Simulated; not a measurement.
# Ni2YbP2, PBEsol +U: a self-consistent calculation at fixed positions

Program: an electronic-structure code (development build), plane waves with its own PAW datasets. The cell is a known structure type with other elements put in, at an estimated volume. It was generated, and needn't be a real material.

## Input

Lengths are in Å, energies in eV and positions fractional. Keys for the starting density, mixing and convergence are left out.

```yaml
crystal:
  lattice:
    - [0.0, 3.771651, 0.0]
    - [3.771651, 0.0, 0.0]
    - [1.885825, 1.885825, -4.52473]
  atoms:
    - { symbol: Ni, position: [0.75, 0.25, 0.5] }
    - { symbol: Ni, position: [0.25, 0.75, 0.5] }
    - { symbol: Yb, position: [0.0, 0.0, 0.0] }
    - { symbol: P, position: [0.375, 0.375, 0.25] }
    - { symbol: P, position: [0.625, 0.625, 0.75] }
kpoints:
  mp_grid: { grid: [5, 5, 4], shift: [0.5, 0.5, 0.0] }
magnetization:
  spin_polarized: false
scf:
  occupations: { method: fermi_dirac }
hamiltonian:
  pseudopotentials: { kind: paw }
  xc: pbesol
  hubbard:
    projectors: all-electron-ortho-atomic
    sites: [{ species: P, l: p, u_eff: 5.76 }]
basis:
  ecutwfc: 420
```

## Result

- Free energy: -26763.7505 eV per cell, -5352.7501 eV per atom (its zero depends on the PAW datasets)
- Energy extrapolated to zero smearing: -26763.6906 eV per cell
- Valence electrons: 70
- k-points at the start of the run: 33
- Spin: not polarised

Electrons near each atom are the smooth valence density's integral over a sphere (radii in Å: Ni 1.38, Yb 1.40, P 1.39). The spheres may overlap, only waves up to 11 Å⁻¹ are summed, and the values aren't ionic charges.

| Atom | Electrons |
|---|---|
| Ni 1 | 18.51 |
| Ni 2 | 18.51 |
| Yb 3 | 22.24 |
| P 4 | 5.43 |
| P 5 | 5.43 |

Eigenvalues of the Hubbard occupation matrices (for one spin):

- P 4 3p: 0.54 0.68 0.68
- P 5 3p: 0.54 0.68 0.68

Long-wave Fourier components of the smooth valence density, as its integral over the cell times exp(-iG·r), in electrons:

| h k l | d, Å | Re | Im |
|---|---|---|---|
| 0 0 1 | 4.525 | -11.7 | 0.00 |
| 0 1 1 | 3.481 | 14.5 | 0.00 |
| 1 0 1 | 3.481 | 14.5 | 0.00 |
| 0 1 0 | 3.481 | 14.5 | 0.00 |
| 1 0 0 | 3.481 | 14.5 | 0.00 |
| 1 1 1 | 2.667 | -7.79 | 0.00 |
| 1 -1 0 | 2.667 | -7.79 | 0.00 |
| 0 1 2 | 2.356 | 15.1 | 0.00 |
| 0 1 -1 | 2.356 | 15.1 | 0.00 |
| 1 0 2 | 2.356 | 15.1 | 0.00 |
| 1 0 -1 | 2.356 | 15.1 | 0.00 |
| 1 1 2 | 2.298 | 36.8 | 0.00 |
| 1 -1 1 | 2.298 | 36.8 | 0.00 |
| 1 -1 -1 | 2.298 | 36.8 | 0.00 |

This state isn't known to be the ground state.
